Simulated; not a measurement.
# Ta4Co2, PBE: a self-consistent calculation at fixed positions

Program: an electronic-structure code (development build), plane waves with its own PAW datasets. The cell is a known structure type with other elements put in, at an estimated volume. It was generated, and needn't be a real material.

## Input

Lengths are in Å, energies in eV and positions fractional. Keys for the starting density, mixing and convergence are left out.

```yaml
crystal:
  lattice:
    - [0.0, 0.0, 4.950304]
    - [3.157953, -3.157953, 2.475152]
    - [3.157953, 3.157953, -2.475152]
  atoms:
    - { symbol: Ta, position: [0.658, 0.5, 0.816] }
    - { symbol: Ta, position: [0.158, 0.184, 0.5] }
    - { symbol: Ta, position: [0.342, 0.5, 0.184] }
    - { symbol: Ta, position: [0.842, 0.816, 0.5] }
    - { symbol: Co, position: [0.25, 0.0, 0.0] }
    - { symbol: Co, position: [0.75, 0.0, 0.0] }
kpoints:
  mp_grid: { grid: [5, 4, 4], shift: [0.5, 0.0, 0.0] }
magnetization:
  spin_polarized: false
scf:
  occupations: { method: fermi_dirac }
  lower_state_search: "off"
hamiltonian:
  pseudopotentials: { kind: paw }
  xc: pbe
basis:
  ecutwfc: 420
```

## Result

- Free energy: -49982.6781 eV per cell, -8330.4464 eV per atom (its zero depends on the PAW datasets)
- Energy extrapolated to zero smearing: -49982.5827 eV per cell
- Valence electrons: 86
- k-points at the start of the run: 27
- Spin: not polarised

Electrons near each atom are the smooth valence density's integral over a sphere (radii in Å: Ta 1.40, Co 1.39). The spheres may overlap, only waves up to 11 Å⁻¹ are summed, and the values aren't ionic charges.

| Atom | Electrons |
|---|---|
| Ta 1 | 11.17 |
| Ta 2 | 11.17 |
| Ta 3 | 11.17 |
| Ta 4 | 11.17 |
| Co 5 | 17.11 |
| Co 6 | 17.11 |

Long-wave Fourier components of the smooth valence density, as its integral over the cell times exp(-iG·r), in electrons:

| h k l | d, Å | Re | Im |
|---|---|---|---|
| 0 0 1 | 4.466 | 18.3 | 0.00 |
| 0 1 0 | 4.466 | 18.3 | 0.00 |
| 0 1 1 | 3.158 | 14.7 | 0.00 |
| 0 1 -1 | 3.158 | 14.7 | 0.00 |
| 2 1 -1 | 2.475 | -2.57 | 0.00 |
| 1 0 1 | 2.453 | -15.1 | 0.00 |
| 1 0 -2 | 2.453 | 15.1 | 0.00 |
| 1 1 1 | 2.453 | 15.1 | 0.00 |
| 1 1 -2 | 2.453 | -15.1 | 0.00 |
| 1 2 0 | 2.453 | -15.1 | 0.00 |
| 1 2 -1 | 2.453 | 15.1 | 0.00 |
| 1 -1 0 | 2.453 | 15.1 | 0.00 |
| 1 -1 -1 | 2.453 | -15.1 | 0.00 |
| 0 0 2 | 2.233 | 23.6 | 0.00 |

This state isn't known to be the ground state.
